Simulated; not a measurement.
# Al16P15, r2SCAN: a self-consistent calculation at fixed positions

Program: an electronic-structure code (development build), plane waves with its own PAW datasets. The cell is a crystal's, with a point defect. It was generated, and needn't be a real material.

## Input

Lengths are in Å, energies in eV and positions fractional. Keys for the starting density, mixing and convergence are left out.

```yaml
crystal:
  lattice:
    - [-5.42092136, 5.42092136, 5.42092136]
    - [5.42092136, -5.42092136, 5.42092136]
    - [5.42092136, 5.42092136, -5.42092136]
  atoms:
    - { symbol: Al, position: [0.0, 0.0, 0.000932411], spin: 0.25 }
    - { symbol: Al, position: [0.0, 0.250932411, 0.75], spin: 0.25 }
    - { symbol: Al, position: [0.0, 0.5, 0.5] }
    - { symbol: Al, position: [0.0, 0.75, 0.25] }
    - { symbol: Al, position: [0.250932411, 0.0, 0.75], spin: 0.25 }
    - { symbol: Al, position: [0.25, 0.25, 0.5] }
    - { symbol: Al, position: [0.25, 0.5, 0.25] }
    - { symbol: Al, position: [0.25, 0.75, 0.0] }
    - { symbol: Al, position: [0.5, 0.0, 0.5] }
    - { symbol: Al, position: [0.5, 0.25, 0.25] }
    - { symbol: Al, position: [0.5, 0.5, 0.0] }
    - { symbol: Al, position: [0.5, 0.75, 0.75] }
    - { symbol: Al, position: [0.75, 0.0, 0.25] }
    - { symbol: Al, position: [0.75, 0.25, 0.0] }
    - { symbol: Al, position: [0.75, 0.5, 0.75] }
    - { symbol: Al, position: [0.749067589, 0.749067589, 0.499067589], spin: 0.25 }
    - { symbol: P, position: [0.25, 0.25, 0.25] }
    - { symbol: P, position: [0.25, 0.5, 0.0] }
    - { symbol: P, position: [0.25, 0.75, 0.75] }
    - { symbol: P, position: [0.25, 0.0, 0.5] }
    - { symbol: P, position: [0.5, 0.25, 0.0] }
    - { symbol: P, position: [0.5, 0.5, 0.75] }
    - { symbol: P, position: [0.5, 0.75, 0.5] }
    - { symbol: P, position: [0.5, 0.0, 0.25] }
    - { symbol: P, position: [0.75, 0.25, 0.75] }
    - { symbol: P, position: [0.75, 0.5, 0.5] }
    - { symbol: P, position: [0.75, 0.75, 0.25] }
    - { symbol: P, position: [0.75, 0.0, 0.0] }
    - { symbol: P, position: [0.0, 0.25, 0.5] }
    - { symbol: P, position: [0.0, 0.5, 0.25] }
    - { symbol: P, position: [0.0, 0.75, 0.0] }
kpoints:
  mp_grid: { grid: [3, 3, 3], shift: [0.0, 0.0, 0.0] }
magnetization:
  spin_polarized: true
scf:
  occupations: { method: gaussian, width: 0.0188 }
hamiltonian:
  pseudopotentials: { kind: paw }
  xc: r2scan
basis:
  ecutwfc: 500
```

## Result

- Free energy: -20052.7131 eV per cell, -646.8617 eV per atom (its zero depends on the PAW datasets)
- Energy extrapolated to zero smearing: -20052.7124 eV per cell
- Valence electrons: 123
- k-points at the start of the run: 4
- Spin: collinear
- Total spin moment of the cell: about 0.8 μB

Electrons near each atom are the smooth valence density's integral over a sphere (radii in Å: Al 1.40, P 1.39). The spheres may overlap, only waves up to 11 Å⁻¹ are summed, and the values aren't ionic charges. The spin moments are the program's own, from other spheres that don't overlap.

| Atom | Electrons | Spin moment, μB |
|---|---|---|
| Al 1 | 2.14 | 0.04 |
| Al 2 | 2.14 | 0.04 |
| Al 3 | 2.36 | 0.00 |
| Al 4 | 2.36 | 0.00 |
| Al 5 | 2.14 | 0.04 |
| Al 6 | 2.36 | 0.00 |
| Al 7 | 2.36 | 0.00 |
| Al 8 | 2.36 | 0.00 |
| Al 9 | 2.36 | 0.00 |
| Al 10 | 2.36 | 0.00 |
| Al 11 | 2.36 | 0.00 |
| Al 12 | 2.36 | 0.00 |
| Al 13 | 2.36 | 0.00 |
| Al 14 | 2.36 | 0.00 |
| Al 15 | 2.36 | 0.00 |
| Al 16 | 2.14 | 0.04 |
| P 17 | 4.83 | 0.00 |
| P 18 | 4.83 | 0.00 |
| P 19 | 4.83 | 0.00 |
| P 20 | 4.83 | 0.00 |
| P 21 | 4.83 | 0.00 |
| P 22 | 4.83 | 0.01 |
| P 23 | 4.83 | 0.00 |
| P 24 | 4.83 | 0.01 |
| P 25 | 4.83 | 0.00 |
| P 26 | 4.83 | 0.00 |
| P 27 | 4.83 | 0.00 |
| P 28 | 4.83 | 0.00 |
| P 29 | 4.83 | 0.00 |
| P 30 | 4.83 | 0.01 |
| P 31 | 4.83 | 0.00 |

Long-wave Fourier components of the smooth valence density, as its integral over the cell times exp(-iG·r), in electrons:

| h k l | d, Å | Re | Im |
|---|---|---|---|
| 0 0 1 | 7.666 | 0.00 | -4.35 |
| 0 1 0 | 7.666 | -4.35 | 0.00 |
| 0 1 -1 | 7.666 | 0.00 | 4.35 |
| 1 0 0 | 7.666 | -4.35 | 0.00 |
| 1 0 -1 | 7.666 | 0.00 | 4.35 |
| 1 -1 0 | 7.666 | -4.35 | 0.00 |
| 1 1 -1 | 5.421 | 0.00 | 3.75 |
| 1 -1 1 | 5.421 | 0.00 | -3.75 |
| 1 -1 -1 | 5.421 | 0.00 | 3.75 |
| 0 1 1 | 4.426 | -0.02 | -3.23 |
| 0 1 -2 | 4.426 | 3.23 | -0.02 |
| 0 2 -1 | 4.426 | -0.02 | 3.23 |
| 1 0 1 | 4.426 | -0.02 | -3.23 |
| 1 0 -2 | 4.426 | 3.23 | -0.02 |

This state isn't known to be the ground state.
